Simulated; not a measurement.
# Ba2Ni2F8, a composed functional: a self-consistent calculation at fixed positions

Program: an electronic-structure code (development build), plane waves with its own PAW datasets. The cell is a known structure type with other elements put in, at an estimated volume. It was generated, and needn't be a real material.

## Input

Lengths are in Å, energies in eV and positions fractional. Keys for the starting density, mixing and convergence are left out.

```yaml
crystal:
  lattice:
    - [4.119372, 0.0, 0.0]
    - [2.059686, -7.139907, 0.0]
    - [0.0, 0.0, -5.737466]
  atoms:
    - { symbol: Ba, position: [0.85239, 0.29522, 0.5391] }
    - { symbol: Ba, position: [0.14761, 0.70478, 0.0391] }
    - { symbol: Ni, position: [0.41293, 0.17414, 0.0] }
    - { symbol: Ni, position: [0.58707, 0.82586, 0.5] }
    - { symbol: F, position: [0.3015, 0.397, 0.7991] }
    - { symbol: F, position: [0.6985, 0.603, 0.2991] }
    - { symbol: F, position: [0.3331, 0.3338, 0.2699] }
    - { symbol: F, position: [0.6669, 0.6662, 0.7699] }
    - { symbol: F, position: [0.4712, 0.0576, 0.6745] }
    - { symbol: F, position: [0.5288, 0.9424, 0.1745] }
    - { symbol: F, position: [0.9228, 0.1544, 0.9868] }
    - { symbol: F, position: [0.0772, 0.8456, 0.4868] }
kpoints:
  mp_grid: { grid: [5, 3, 3], shift: [0.5, 0.0, 0.5] }
magnetization:
  spin_polarized: false
scf:
  occupations: { method: fermi_dirac }
  lower_state_search: "off"
hamiltonian:
  pseudopotentials: { kind: paw }
  xc:
    exchange: { pbe: { weight: 1.0, kappa: 0.692, mu: 0.2078 } }
    correlation: pbesol
basis:
  ecutwfc: 420
```

## Result

- Free energy: -30045.6645 eV per cell, -2503.8054 eV per atom (its zero depends on the PAW datasets)
- Energy extrapolated to zero smearing: -30045.5467 eV per cell
- Valence electrons: 112
- k-points at the start of the run: 16
- Spin: not polarised

Electrons near each atom are the smooth valence density's integral over a sphere (radii in Å: Ba 1.40, Ni 1.38, F 0.96). The spheres may overlap, only waves up to 11 Å⁻¹ are summed, and the values aren't ionic charges.

| Atom | Electrons |
|---|---|
| Ba 1 | 7.36 |
| Ba 2 | 7.36 |
| Ni 3 | 17.87 |
| Ni 4 | 17.87 |
| F 5 | 6.73 |
| F 6 | 6.73 |
| F 7 | 6.73 |
| F 8 | 6.73 |
| F 9 | 6.71 |
| F 10 | 6.71 |
| F 11 | 6.69 |
| F 12 | 6.69 |

Long-wave Fourier components of the smooth valence density, as its integral over the cell times exp(-iG·r), in electrons:

| h k l | d, Å | Re | Im |
|---|---|---|---|
| 0 1 0 | 7.140 | 13.7 | 0.00 |
| 0 1 1 | 4.472 | 4.00 | -25.9 |
| 0 1 -1 | 4.472 | -4.00 | -25.9 |
| 1 0 0 | 3.958 | -30.6 | 0.00 |
| 1 1 0 | 3.958 | -30.6 | 0.00 |
| 0 2 0 | 3.570 | -22.5 | 0.00 |
| 1 0 1 | 3.258 | 0.32 | -16.5 |
| 1 0 -1 | 3.258 | -0.32 | -16.5 |
| 1 1 1 | 3.258 | -0.32 | 16.5 |
| 1 1 -1 | 3.258 | 0.32 | 16.5 |
| 1 2 0 | 3.115 | 7.24 | 0.00 |
| 1 -1 0 | 3.115 | 7.24 | 0.00 |
| 0 2 1 | 3.031 | 5.87 | -30.7 |
| 0 2 -1 | 3.031 | -5.87 | -30.7 |

This state isn't known to be the ground state.
